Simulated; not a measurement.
# Gd2Ir4, a composed functional: a self-consistent calculation at fixed positions

Program: an electronic-structure code (development build), plane waves with its own PAW datasets. The cell matches entry 2310173 of the Crystallography Open Database, at 1.018 times its volume per atom.

## Input

Lengths are in Å, energies in eV and positions fractional. Keys for the starting density, mixing and convergence are left out.

```yaml
crystal:
  lattice:
    - [0.0, 3.797115, 3.797115]
    - [3.797115, 0.0, 3.797115]
    - [3.797115, 3.797115, 0.0]
  atoms:
    - { symbol: Gd, position: [0.0, 0.0, 0.0] }
    - { symbol: Gd, position: [0.25, 0.25, 0.25] }
    - { symbol: Ir, position: [0.625, 0.625, 0.625] }
    - { symbol: Ir, position: [0.125, 0.625, 0.625] }
    - { symbol: Ir, position: [0.625, 0.625, 0.125] }
    - { symbol: Ir, position: [0.625, 0.125, 0.625] }
kpoints:
  mp_grid: { grid: [3, 3, 3], shift: [0, 0, 0] }
magnetization:
  spin_polarized: false
scf:
  occupations: { method: cold, width: 0.0269 }
hamiltonian:
  pseudopotentials: { kind: paw }
  xc: { exchange: pbe, correlation: pbe, exx: { coeff: 0.24 } }
basis:
  ecutwfc: 420
```

## Result

The hybrid ran on the mesh above. Its free energy and density were then corrected to a 4×4×4 mesh, by adding the change that a PBE run showed between the two meshes.

- Free energy: -66387.7177 eV per cell, -11064.6196 eV per atom (its zero depends on the PAW datasets)
- Valence electrons: 104
- Spin: not polarised

Electrons near each atom are the smooth valence density's integral over a sphere (radii in Å: Gd 1.40, Ir 1.40). The spheres may overlap, only waves up to 11 Å⁻¹ are summed, and the values aren't ionic charges.

| Atom | Electrons |
|---|---|
| Gd 1 | 15.93 |
| Gd 2 | 15.93 |
| Ir 3 | 16.12 |
| Ir 4 | 16.11 |
| Ir 5 | 16.12 |
| Ir 6 | 16.13 |

Long-wave Fourier components of the smooth valence density, as its integral over the cell times exp(-iG·r), in electrons:

| h k l | d, Å | Re | Im |
|---|---|---|---|
| 0 0 1 | 4.385 | -4.96 | 4.96 |
| 0 1 0 | 4.385 | -4.95 | 4.95 |
| 1 0 0 | 4.385 | -4.97 | 4.97 |
| 1 1 1 | 4.385 | -4.97 | -4.97 |
| 0 1 1 | 3.797 | 0.00 | 0.03 |
| 1 2 1 | 2.685 | 18.9 | 0.00 |
| 2 1 1 | 2.685 | 18.9 | 0.00 |
| 0 1 -1 | 2.685 | 18.9 | 0.00 |
| 1 0 -1 | 2.685 | 18.9 | 0.00 |
| 1 1 2 | 2.685 | 18.9 | 0.00 |
| 1 -1 0 | 2.685 | 18.9 | 0.00 |
| 1 1 -1 | 2.290 | 18.1 | -18.1 |
| 1 2 0 | 2.290 | 18.1 | 18.1 |
| 1 2 2 | 2.290 | 18.1 | -18.1 |

This state isn't known to be the ground state.
